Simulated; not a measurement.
# Ba4Sb4Zn2, PBE: a self-consistent calculation at fixed positions

Program: an electronic-structure code (development build), plane waves with its own PAW datasets. The cell is a slab in vacuum. It was generated, and needn't be a real material.

## Input

Lengths are in Å, energies in eV and positions fractional. Keys for the starting density, mixing and convergence are left out.

```yaml
crystal:
  lattice:
    - [8.805846, 0.0, 0.0]
    - [3.107172, -6.377721, 0.0]
    - [0.0, 0.0, 17.275629]
  atoms:
    - { symbol: Ba, position: [0.577471, 0.699806, 0.153226] }
    - { symbol: Ba, position: [0.227754, 0.393745, 0.02798] }
    - { symbol: Ba, position: [0.401888, 0.255807, 0.305031] }
    - { symbol: Ba, position: [0.998035, 0.963898, 0.263036] }
    - { symbol: Sb, position: [0.155153, 0.930135, 0.046481] }
    - { symbol: Sb, position: [0.628625, 0.151191, 0.127857] }
    - { symbol: Sb, position: [0.980517, 0.481052, 0.217915] }
    - { symbol: Sb, position: [0.420658, 0.729891, 0.354232] }
    - { symbol: Zn, position: [0.923978, 0.778389, 0.09974] }
    - { symbol: Zn, position: [0.900824, 0.293411, 0.095758] }
kpoints:
  mp_grid: { grid: [3, 3, 1], shift: [0.5, 0.0, 0.0] }
magnetization:
  spin_polarized: false
scf:
  occupations: { method: fermi_dirac }
  lower_state_search: "off"
hamiltonian:
  pseudopotentials: { kind: paw }
  xc: pbe
basis:
  ecutwfc: 420
```

## Result

- Free energy: -56378.5152 eV per cell, -5637.8515 eV per atom (its zero depends on the PAW datasets)
- Energy extrapolated to zero smearing: -56378.4021 eV per cell
- Valence electrons: 124
- k-points at the start of the run: 5
- Spin: not polarised

Electrons near each atom are the smooth valence density's integral over a sphere (radii in Å: Ba 1.40, Sb 1.40, Zn 1.40). The spheres may overlap, only waves up to 11 Å⁻¹ are summed, and the values aren't ionic charges.

| Atom | Electrons |
|---|---|
| Ba 1 | 7.36 |
| Ba 2 | 7.33 |
| Ba 3 | 7.32 |
| Ba 4 | 7.32 |
| Sb 5 | 13.08 |
| Sb 6 | 13.11 |
| Sb 7 | 13.12 |
| Sb 8 | 13.01 |
| Zn 9 | 11.10 |
| Zn 10 | 11.09 |

Long-wave Fourier components of the smooth valence density, as its integral over the cell times exp(-iG·r), in electrons:

| h k l | d, Å | Re | Im |
|---|---|---|---|
| 0 0 1 | 17.276 | 48.5 | -82.8 |
| 0 0 2 | 8.638 | -7.57 | -39.4 |
| 1 0 0 | 7.916 | 14.2 | -3.52 |
| 1 0 1 | 7.197 | 29.3 | -0.19 |
| 1 0 -1 | 7.197 | 20.7 | 12.2 |
| 1 1 0 | 6.566 | 6.00 | -2.03 |
| 0 1 0 | 6.378 | 2.72 | 3.78 |
| 1 1 1 | 6.138 | -0.84 | 7.04 |
| 1 1 -1 | 6.138 | 2.22 | 7.31 |
| 0 1 1 | 5.983 | 9.90 | -6.55 |
| 0 1 -1 | 5.983 | 4.15 | -10.4 |
| 1 0 2 | 5.836 | 28.1 | -35.2 |
| 1 0 -2 | 5.836 | -19.5 | 15.4 |
| 0 0 3 | 5.758 | 4.35 | -28.2 |

This state isn't known to be the ground state.
